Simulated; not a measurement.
# IrHo, r2SCAN: a self-consistent calculation at fixed positions

Program: an electronic-structure code (development build), plane waves with its own PAW datasets. The cell matches entry 2310186 of the Crystallography Open Database, at 1.040 times its volume per atom.

## Input

Lengths are in Å, energies in eV and positions fractional. Keys for the starting density, mixing and convergence are left out.

```yaml
crystal:
  lattice:
    - [3.42802693, 0.0, 0.0]
    - [0.0, 3.42802693, 0.0]
    - [0.0, 0.0, 3.42802693]
  atoms:
    - { symbol: Ir, position: [0.5, 0.5, 0.5], spin: 1.0 }
    - { symbol: Ho, position: [0.0, 0.0, 0.0], spin: -4.0 }
kpoints:
  mp_grid: { grid: [5, 5, 5], shift: [0.5, 0.5, 0.5] }
magnetization:
  spin_polarized: true
scf:
  occupations: { method: cold, width: 0.1704 }
hamiltonian:
  pseudopotentials: { kind: paw }
  xc: r2scan
basis:
  ecutwfc: 500
```

## Result

- Free energy: -23282.2955 eV per cell, -11641.1478 eV per atom (its zero depends on the PAW datasets)
- Energy extrapolated to zero smearing: -23282.2970 eV per cell
- Valence electrons: 38
- k-points at the start of the run: 63 (the crystal's symmetry wasn't imposed)
- Spin: collinear
- Total spin moment of the cell: about -3.7 μB

Electrons near each atom are the smooth valence density's integral over a sphere (radii in Å: Ir 1.40, Ho 1.40). The spheres may overlap, only waves up to 11 Å⁻¹ are summed, and the values aren't ionic charges. The spin moments are the program's own, from other spheres that don't overlap.

| Atom | Electrons | Spin moment, μB |
|---|---|---|
| Ir 1 | 15.95 | 0.69 |
| Ho 2 | 18.93 | -4.11 |

Long-wave Fourier components of the smooth valence density, as its integral over the cell times exp(-iG·r), in electrons:

| h k l | d, Å | Re | Im |
|---|---|---|---|
| 0 0 1 | 3.428 | 3.34 | 0.00 |
| 0 1 0 | 3.428 | 3.34 | 0.00 |
| 1 0 0 | 3.428 | 3.34 | 0.00 |
| 0 1 1 | 2.424 | 19.1 | 0.00 |
| 0 1 -1 | 2.424 | 19.1 | 0.00 |
| 1 0 1 | 2.424 | 19.1 | 0.00 |
| 1 0 -1 | 2.424 | 19.1 | 0.00 |
| 1 1 0 | 2.424 | 19.1 | 0.00 |
| 1 -1 0 | 2.424 | 19.1 | 0.00 |
| 1 1 1 | 1.979 | 3.65 | 0.00 |
| 1 1 -1 | 1.979 | 3.65 | 0.00 |
| 1 -1 1 | 1.979 | 3.65 | 0.00 |
| 1 -1 -1 | 1.979 | 3.65 | 0.00 |
| 0 0 2 | 1.714 | 11.5 | 0.00 |

This state isn't known to be the ground state. An open f shell has many self-consistent states, and a run often ends in a higher one.
